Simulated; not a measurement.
# CaSnBe2O6, PBE: a self-consistent calculation at fixed positions

Program: an electronic-structure code (development build), plane waves with its own PAW datasets. The cell is a known structure type with other elements put in, at an estimated volume. It was generated, and needn't be a real material.

## Input

Lengths are in Å, energies in eV and positions fractional. Keys for the starting density, mixing and convergence are left out.

```yaml
crystal:
  lattice:
    - [2.486409, 4.306586, 0.0]
    - [-2.486409, 4.306586, 0.0]
    - [-2.486409, 1.435525, 5.486683]
  atoms:
    - { symbol: Ca, position: [0.0, 0.0, 0.0] }
    - { symbol: Sn, position: [0.5, 0.0, 0.5] }
    - { symbol: Be, position: [0.2395, 0.521, 0.7185] }
    - { symbol: Be, position: [0.7605, 0.479, 0.2815] }
    - { symbol: O, position: [0.508, 0.219, 0.7251] }
    - { symbol: O, position: [0.273, 0.7829, 0.7251] }
    - { symbol: O, position: [0.9441, 0.5479, 0.7251] }
    - { symbol: O, position: [0.492, 0.781, 0.2749] }
    - { symbol: O, position: [0.727, 0.2171, 0.2749] }
    - { symbol: O, position: [0.0559, 0.4521, 0.2749] }
kpoints:
  mp_grid: { grid: [4, 5, 4], shift: [0.0, 0.0, 0.5] }
magnetization:
  spin_polarized: false
scf:
  occupations: { method: fermi_dirac }
  lower_state_search: "off"
hamiltonian:
  pseudopotentials: { kind: paw }
  xc: pbe
total_charge: 1
basis:
  ecutwfc: 420
```

## Result

- Free energy: -11438.5484 eV per cell, -1143.8548 eV per atom (its zero depends on the PAW datasets)
- Energy extrapolated to zero smearing: -11438.3611 eV per cell
- Valence electrons: 63
- k-points at the start of the run: 40
- Spin: not polarised

Electrons near each atom are the smooth valence density's integral over a sphere (radii in Å: Ca 1.40, Sn 1.40, Be 1.31, O 0.95). The spheres may overlap, only waves up to 11 Å⁻¹ are summed, and the values aren't ionic charges.

| Atom | Electrons |
|---|---|
| Ca 1 | 8.38 |
| Sn 2 | 12.45 |
| Be 3 | 6.66 |
| Be 4 | 6.66 |
| O 5 | 5.67 |
| O 6 | 5.67 |
| O 7 | 5.67 |
| O 8 | 5.67 |
| O 9 | 5.67 |
| O 10 | 5.67 |

Long-wave Fourier components of the smooth valence density, as its integral over the cell times exp(-iG·r), in electrons:

| h k l | d, Å | Re | Im |
|---|---|---|---|
| 0 0 1 | 5.487 | -9.03 | 0.00 |
| 0 1 1 | 4.166 | -4.95 | 0.00 |
| 1 0 0 | 4.166 | -4.95 | 0.00 |
| 1 1 0 | 4.166 | -4.95 | 0.00 |
| 1 1 1 | 3.816 | 8.82 | 0.00 |
| 0 1 0 | 3.816 | 8.82 | 0.00 |
| 1 0 -1 | 3.816 | 8.82 | 0.00 |
| 0 1 2 | 2.975 | 20.2 | 0.00 |
| 1 0 1 | 2.975 | 20.2 | 0.00 |
| 1 1 -1 | 2.975 | 20.2 | 0.00 |
| 0 0 2 | 2.743 | -12.2 | 0.00 |
| 0 1 -1 | 2.615 | 1.18 | 0.00 |
| 1 0 -2 | 2.615 | 1.18 | 0.00 |
| 1 1 2 | 2.615 | 1.18 | 0.00 |

This state isn't known to be the ground state.
